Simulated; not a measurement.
# Zn6As4, a composed functional: a self-consistent calculation at fixed positions

Program: an electronic-structure code (development build), plane waves with its own PAW datasets. The cell is strained, with displaced atoms. It was generated, and needn't be a real material.

## Input

Lengths are in Å, energies in eV and positions fractional. Keys for the starting density, mixing and convergence are left out.

```yaml
crystal:
  lattice:
    - [5.74325, 0.000287, 0.001006]
    - [0.000287, 5.743086, 0.001065]
    - [0.001006, 0.001065, 5.740768]
  atoms:
    - { symbol: Zn, position: [0.009191, 0.499627, 0.48868] }
    - { symbol: Zn, position: [0.958937, 0.530724, 0.970582] }
    - { symbol: Zn, position: [0.499073, 0.000704, 0.526772] }
    - { symbol: Zn, position: [0.00402, 0.97808, 0.475466] }
    - { symbol: Zn, position: [0.480627, 0.006068, 0.005949] }
    - { symbol: Zn, position: [0.49114, 0.498463, 0.99627] }
    - { symbol: As, position: [0.23626, 0.249076, 0.225722] }
    - { symbol: As, position: [0.253262, 0.754954, 0.776079] }
    - { symbol: As, position: [0.781683, 0.780942, 0.275896] }
    - { symbol: As, position: [0.763889, 0.239492, 0.732274] }
kpoints:
  mp_grid: { grid: [2, 2, 2], shift: [0, 0, 0] }
magnetization:
  spin_polarized: false
scf:
  occupations: { method: fermi_dirac }
hamiltonian:
  pseudopotentials: { kind: paw }
  xc:
    exchange: pbe
    correlation: pbe
    exx: { coeff: 0.243, omega: 0.11 }
basis:
  ecutwfc: 420
```

## Result

The hybrid ran on the mesh above. Its free energy and density were then corrected to a 3×3×3 mesh, by adding the change that a PBE run showed between the two meshes.

- Free energy: -39341.4000 eV per cell, -3934.1400 eV per atom (its zero depends on the PAW datasets)
- Valence electrons: 132
- k-points at the start of the run: 8
- Spin: not polarised

Electrons near each atom are the smooth valence density's integral over a sphere (radii in Å: Zn 1.40, As 1.40). The spheres may overlap, only waves up to 11 Å⁻¹ are summed, and the values aren't ionic charges.

| Atom | Electrons |
|---|---|
| Zn 1 | 11.36 |
| Zn 2 | 11.40 |
| Zn 3 | 11.36 |
| Zn 4 | 11.73 |
| Zn 5 | 11.40 |
| Zn 6 | 11.31 |
| As 7 | 14.32 |
| As 8 | 14.40 |
| As 9 | 14.58 |
| As 10 | 14.32 |

Long-wave Fourier components of the smooth valence density, as its integral over the cell times exp(-iG·r), in electrons:

| h k l | d, Å | Re | Im |
|---|---|---|---|
| 1 0 0 | 5.743 | 4.39 | -0.36 |
| 0 1 0 | 5.743 | 4.02 | 2.65 |
| 0 0 1 | 5.741 | 0.65 | 1.24 |
| 1 1 0 | 4.061 | -18.1 | 3.44 |
| 1 0 1 | 4.061 | -20.6 | -9.97 |
| 0 1 1 | 4.061 | -19.1 | -3.04 |
| 1 -1 0 | 4.061 | -18.0 | -3.76 |
| 1 0 -1 | 4.059 | -19.0 | -0.96 |
| 0 1 -1 | 4.059 | -18.5 | 2.33 |
| 1 1 1 | 3.316 | 4.93 | 35.3 |
| 1 -1 -1 | 3.315 | 0.76 | 41.7 |
| 1 -1 1 | 3.315 | 0.21 | -49.4 |
| 1 1 -1 | 3.315 | -3.41 | -41.5 |
| 2 0 0 | 2.872 | 9.82 | 10.0 |

This state isn't known to be the ground state.
